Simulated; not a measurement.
# O8Li2Fe2P2, PBE: a self-consistent calculation at fixed positions

Program: an electronic-structure code (development build), plane waves with its own PAW datasets. The cell is a slab in vacuum. It was generated, and needn't be a real material.

## Input

Lengths are in Å, energies in eV and positions fractional. Keys for the starting density, mixing and convergence are left out.

```yaml
crystal:
  lattice:
    - [4.788382, 0.0, 0.0]
    - [-1.783799, 4.391965, 0.0]
    - [0.0, 0.0, 18.149122]
  atoms:
    - { symbol: O, position: [0.728072, 0.732607, 0.2038] }
    - { symbol: O, position: [0.340896, 0.243988, 0.038716] }
    - { symbol: O, position: [0.79101, 0.702087, 0.030591] }
    - { symbol: O, position: [0.239527, 0.272123, 0.204462] }
    - { symbol: Li, position: [0.693527, 0.276371, 0.209104] }
    - { symbol: Li, position: [0.297609, 0.631096, 0.037823] }
    - { symbol: Fe, position: [0.015766, 0.982436, 0.292873] }
    - { symbol: Fe, position: [0.020107, 0.978492, 0.117195] }
    - { symbol: P, position: [0.381792, 0.638861, 0.209512] }
    - { symbol: P, position: [0.651274, 0.330807, 0.037698] }
    - { symbol: O, position: [0.303853, 0.72501, 0.274098] }
    - { symbol: O, position: [0.768337, 0.240025, 0.10501] }
    - { symbol: O, position: [0.788203, 0.209131, 0.303191] }
    - { symbol: O, position: [0.264884, 0.736737, 0.127652] }
kpoints:
  mp_grid: { grid: [4, 4, 1], shift: [0.0, 0.5, 0.0] }
magnetization:
  spin_polarized: false
scf:
  occupations: { method: fermi_dirac }
  lower_state_search: "off"
hamiltonian:
  pseudopotentials: { kind: paw }
  xc: pbe
basis:
  ecutwfc: 420
```

## Result

- Free energy: -15417.5451 eV per cell, -1101.2532 eV per atom (its zero depends on the PAW datasets)
- Energy extrapolated to zero smearing: -15417.2761 eV per cell
- Valence electrons: 96
- k-points at the start of the run: 8
- Spin: not polarised

Electrons near each atom are the smooth valence density's integral over a sphere (radii in Å: O 0.95, Li 1.40, Fe 1.40, P 1.39). The spheres may overlap, only waves up to 11 Å⁻¹ are summed, and the values aren't ionic charges.

| Atom | Electrons |
|---|---|
| O 1 | 5.88 |
| O 2 | 6.06 |
| O 3 | 5.74 |
| O 4 | 5.83 |
| Li 5 | 3.63 |
| Li 6 | 3.66 |
| Fe 7 | 15.57 |
| Fe 8 | 15.81 |
| P 9 | 9.85 |
| P 10 | 9.17 |
| O 11 | 6.10 |
| O 12 | 5.97 |
| O 13 | 5.52 |
| O 14 | 5.80 |

Long-wave Fourier components of the smooth valence density, as its integral over the cell times exp(-iG·r), in electrons:

| h k l | d, Å | Re | Im |
|---|---|---|---|
| 0 0 1 | 18.149 | 38.0 | -68.6 |
| 0 0 2 | 9.075 | -19.5 | -31.4 |
| 0 0 3 | 6.050 | 3.47 | -1.63 |
| 0 0 4 | 4.537 | 5.69 | -23.1 |
| 1 0 0 | 4.436 | 19.1 | -1.61 |
| 0 1 0 | 4.392 | 19.1 | 2.04 |
| 1 0 1 | 4.309 | -1.02 | -17.2 |
| 1 0 -1 | 4.309 | 4.73 | 16.6 |
| 0 1 1 | 4.269 | 3.77 | -17.2 |
| 0 1 -1 | 4.269 | -1.88 | 17.8 |
| 1 0 2 | 3.986 | -12.3 | 0.98 |
| 1 0 -2 | 3.986 | -6.58 | 6.60 |
| 0 1 2 | 3.953 | -8.80 | -5.98 |
| 0 1 -2 | 3.953 | -12.5 | -1.71 |

This state isn't known to be the ground state.
